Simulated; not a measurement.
# O10Mo2V2, r2SCAN: a self-consistent calculation at fixed positions

Program: an electronic-structure code (development build), plane waves with its own PAW datasets. The cell is a slab in vacuum. It was generated, and needn't be a real material.

## Input

Lengths are in Å, energies in eV and positions fractional. Keys for the starting density, mixing and convergence are left out.

```yaml
crystal:
  lattice:
    - [6.619646, 0.0, 0.0]
    - [-0.404522, 6.315307, 0.0]
    - [0.0, 0.0, 19.82226519]
  atoms:
    - { symbol: O, position: [0.245972, 0.259336, 0.44145202] }
    - { symbol: O, position: [0.75226, 0.765425, 0.55809843] }
    - { symbol: O, position: [0.708624, 0.465478, 0.45114636] }
    - { symbol: O, position: [0.033765, 0.704597, 0.45125584] }
    - { symbol: O, position: [0.793404, 0.042848, 0.44840759] }
    - { symbol: O, position: [0.46046, 0.799925, 0.45070179] }
    - { symbol: O, position: [0.303583, 0.548474, 0.55113539] }
    - { symbol: O, position: [0.963703, 0.30775, 0.55321062] }
    - { symbol: O, position: [0.205963, 0.9807, 0.55210334] }
    - { symbol: O, position: [0.540966, 0.215447, 0.551254] }
    - { symbol: Mo, position: [0.248382, 0.759551, 0.50237506] }
    - { symbol: Mo, position: [0.747077, 0.253881, 0.49954672] }
    - { symbol: V, position: [0.247785, 0.273091, 0.57118927] }
    - { symbol: V, position: [0.744091, 0.757491, 0.42881073] }
kpoints:
  mp_grid: { grid: [3, 3, 1], shift: [0.5, 0.5, 0.0] }
magnetization:
  spin_polarized: false
scf:
  occupations: { method: cold, width: 0.0558 }
  lower_state_search: "off"
hamiltonian:
  pseudopotentials: { kind: paw }
  xc: r2scan
efield:
  axis: 3
  dipole_correction: true
basis:
  ecutwfc: 500
```

## Result

- Free energy: -21446.1179 eV per cell, -1531.8656 eV per atom (its zero depends on the PAW datasets)
- Energy extrapolated to zero smearing: -21446.1225 eV per cell
- Valence electrons: 114
- k-points at the start of the run: 5
- Spin: not polarised

Electrons near each atom are the smooth valence density's integral over a sphere (radii in Å: O 0.95, Mo 1.40, V 1.40). The spheres may overlap, only waves up to 11 Å⁻¹ are summed, and the values aren't ionic charges.

| Atom | Electrons |
|---|---|
| O 1 | 5.28 |
| O 2 | 5.28 |
| O 3 | 5.91 |
| O 4 | 5.77 |
| O 5 | 5.88 |
| O 6 | 5.81 |
| O 7 | 5.92 |
| O 8 | 5.76 |
| O 9 | 5.83 |
| O 10 | 5.83 |
| Mo 11 | 14.65 |
| Mo 12 | 14.85 |
| V 13 | 12.71 |
| V 14 | 12.56 |

Long-wave Fourier components of the smooth valence density, as its integral over the cell times exp(-iG·r), in electrons:

| h k l | d, Å | Re | Im |
|---|---|---|---|
| 0 0 1 | 19.822 | -107 | 0.48 |
| 0 0 2 | 9.911 | 87.9 | -0.84 |
| 0 0 3 | 6.607 | -60.5 | 0.97 |
| 1 0 0 | 6.606 | -0.26 | 0.26 |
| 0 1 0 | 6.315 | -0.92 | -0.30 |
| 1 0 1 | 6.267 | 10.8 | -0.10 |
| 1 0 -1 | 6.267 | -10.3 | -0.44 |
| 0 1 1 | 6.017 | 10.9 | -0.63 |
| 0 1 -1 | 6.017 | -9.26 | 1.07 |
| 1 0 2 | 5.497 | -19.2 | 0.01 |
| 1 0 -2 | 5.497 | 18.6 | 0.56 |
| 0 1 2 | 5.326 | -18.6 | 1.49 |
| 0 1 -2 | 5.326 | 17.4 | -1.47 |
| 0 0 4 | 4.956 | 30.5 | -0.86 |

This state isn't known to be the ground state.
